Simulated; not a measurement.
# V2F4, PBE: a self-consistent calculation at fixed positions

Program: an electronic-structure code (development build), plane waves with its own PAW datasets. The cell is a known structure type with other elements put in, at an estimated volume. It was generated, and needn't be a real material.

## Input

Lengths are in Å, energies in eV and positions fractional. Keys for the starting density, mixing and convergence are left out.

```yaml
crystal:
  lattice:
    - [4.841131, 0.0, 0.0]
    - [0.0, 4.841131, 0.0]
    - [0.0, 0.0, 3.287983]
  atoms:
    - { symbol: V, position: [0.0, 0.0, 0.0] }
    - { symbol: V, position: [0.5, 0.5, 0.5] }
    - { symbol: F, position: [0.305, 0.305, 0.0] }
    - { symbol: F, position: [0.195, 0.805, 0.5] }
    - { symbol: F, position: [0.695, 0.695, 0.0] }
    - { symbol: F, position: [0.805, 0.195, 0.5] }
kpoints:
  mp_grid: { grid: [4, 4, 6], shift: [0.0, 0.0, 0.0] }
magnetization:
  spin_polarized: false
scf:
  occupations: { method: fermi_dirac }
  lower_state_search: "off"
hamiltonian:
  pseudopotentials: { kind: paw }
  xc: pbe
basis:
  ecutwfc: 420
```

## Result

- Free energy: -9058.8450 eV per cell, -1509.8075 eV per atom (its zero depends on the PAW datasets)
- Energy extrapolated to zero smearing: -9058.5974 eV per cell
- Valence electrons: 54
- k-points at the start of the run: 24
- Spin: not polarised

Electrons near each atom are the smooth valence density's integral over a sphere (radii in Å: V 1.40, F 0.96). The spheres may overlap, only waves up to 11 Å⁻¹ are summed, and the values aren't ionic charges.

| Atom | Electrons |
|---|---|
| V 1 | 12.14 |
| V 2 | 12.14 |
| F 3 | 6.72 |
| F 4 | 6.72 |
| F 5 | 6.72 |
| F 6 | 6.72 |

Long-wave Fourier components of the smooth valence density, as its integral over the cell times exp(-iG·r), in electrons:

| h k l | d, Å | Re | Im |
|---|---|---|---|
| 1 1 0 | 3.423 | 20.7 | 0.00 |
| 1 -1 0 | 3.423 | 20.7 | 0.00 |
| 0 1 1 | 2.720 | 8.58 | 0.00 |
| 0 1 -1 | 2.720 | 8.58 | 0.00 |
| 1 0 1 | 2.720 | 8.58 | 0.00 |
| 1 0 -1 | 2.720 | 8.58 | 0.00 |
| 0 2 0 | 2.421 | -0.45 | 0.00 |
| 2 0 0 | 2.421 | -0.45 | 0.00 |
| 1 1 1 | 2.371 | -16.5 | 0.00 |
| 1 1 -1 | 2.371 | -16.5 | 0.00 |
| 1 -1 1 | 2.371 | 16.5 | 0.00 |
| 1 -1 -1 | 2.371 | 16.5 | 0.00 |
| 1 2 0 | 2.165 | 10.4 | 0.00 |
| 1 -2 0 | 2.165 | -10.4 | 0.00 |

This state isn't known to be the ground state.
